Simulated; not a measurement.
# Cd2In4S8, PBEsol: a self-consistent calculation at fixed positions

Program: an electronic-structure code (development build), plane waves with its own PAW datasets. The cell is a slab in vacuum. It was generated, and needn't be a real material.

## Input

Lengths are in Å, energies in eV and positions fractional. Keys for the starting density, mixing and convergence are left out.

```yaml
crystal:
  lattice:
    - [7.577343, 0.0, 0.0]
    - [0.090504, -7.48569, 0.0]
    - [0.0, 0.0, 21.23658959]
  atoms:
    - { symbol: Cd, position: [0.933944, 0.93551, 0.40025259] }
    - { symbol: Cd, position: [0.939324, 0.4494, 0.52672318] }
    - { symbol: In, position: [0.440739, 0.695516, 0.46457228] }
    - { symbol: In, position: [0.686633, 0.948436, 0.59089503] }
    - { symbol: In, position: [0.442709, 0.201575, 0.46579676] }
    - { symbol: In, position: [0.185288, 0.941875, 0.59059316] }
    - { symbol: S, position: [0.928375, 0.708235, 0.59974741] }
    - { symbol: S, position: [0.203159, 0.942081, 0.47295483] }
    - { symbol: S, position: [0.927093, 0.16811, 0.59641916] }
    - { symbol: S, position: [0.668861, 0.95698, 0.46960104] }
    - { symbol: S, position: [0.662675, 0.443998, 0.45572995] }
    - { symbol: S, position: [0.437774, 0.162336, 0.58729742] }
    - { symbol: S, position: [0.204959, 0.434668, 0.46053348] }
    - { symbol: S, position: [0.428714, 0.709476, 0.58501872] }
kpoints:
  mp_grid: { grid: [3, 3, 1], shift: [0.0, 0.0, 0.0] }
magnetization:
  spin_polarized: false
scf:
  occupations: { method: fermi_dirac }
  lower_state_search: "off"
hamiltonian:
  pseudopotentials: { kind: paw }
  xc: pbesol
efield:
  axis: 3
  dipole_correction: true
basis:
  ecutwfc: 420
```

## Result

- Free energy: -45552.2076 eV per cell, -3253.7291 eV per atom (its zero depends on the PAW datasets)
- Energy extrapolated to zero smearing: -45552.1282 eV per cell
- Valence electrons: 140
- k-points at the start of the run: 5
- Spin: not polarised

Electrons near each atom are the smooth valence density's integral over a sphere (radii in Å: Cd 1.40, In 1.40, S 1.32). The spheres may overlap, only waves up to 11 Å⁻¹ are summed, and the values aren't ionic charges.

| Atom | Electrons |
|---|---|
| Cd 1 | 18.60 |
| Cd 2 | 18.76 |
| In 3 | 11.44 |
| In 4 | 11.52 |
| In 5 | 11.51 |
| In 6 | 11.49 |
| S 7 | 5.25 |
| S 8 | 5.32 |
| S 9 | 5.27 |
| S 10 | 5.36 |
| S 11 | 5.29 |
| S 12 | 5.29 |
| S 13 | 5.29 |
| S 14 | 5.25 |

Long-wave Fourier components of the smooth valence density, as its integral over the cell times exp(-iG·r), in electrons:

| h k l | d, Å | Re | Im |
|---|---|---|---|
| 0 0 1 | 21.237 | -125 | 7.81 |
| 0 0 2 | 10.618 | 86.0 | -11.1 |
| 1 0 0 | 7.577 | 10.0 | 5.38 |
| 0 1 0 | 7.486 | 23.2 | 9.50 |
| 1 0 1 | 7.136 | -5.94 | -4.90 |
| 1 0 -1 | 7.136 | -7.72 | -2.64 |
| 0 0 3 | 7.079 | -38.4 | 7.81 |
| 0 1 1 | 7.060 | -16.5 | -5.69 |
| 0 1 -1 | 7.060 | -16.5 | -7.93 |
| 1 0 2 | 6.168 | -1.75 | -0.52 |
| 1 0 -2 | 6.168 | -0.39 | 0.08 |
| 0 1 2 | 6.118 | -0.64 | -1.61 |
| 0 1 -2 | 6.118 | -0.52 | 1.52 |
| 1 1 0 | 5.358 | -0.34 | 2.59 |

This state isn't known to be the ground state.
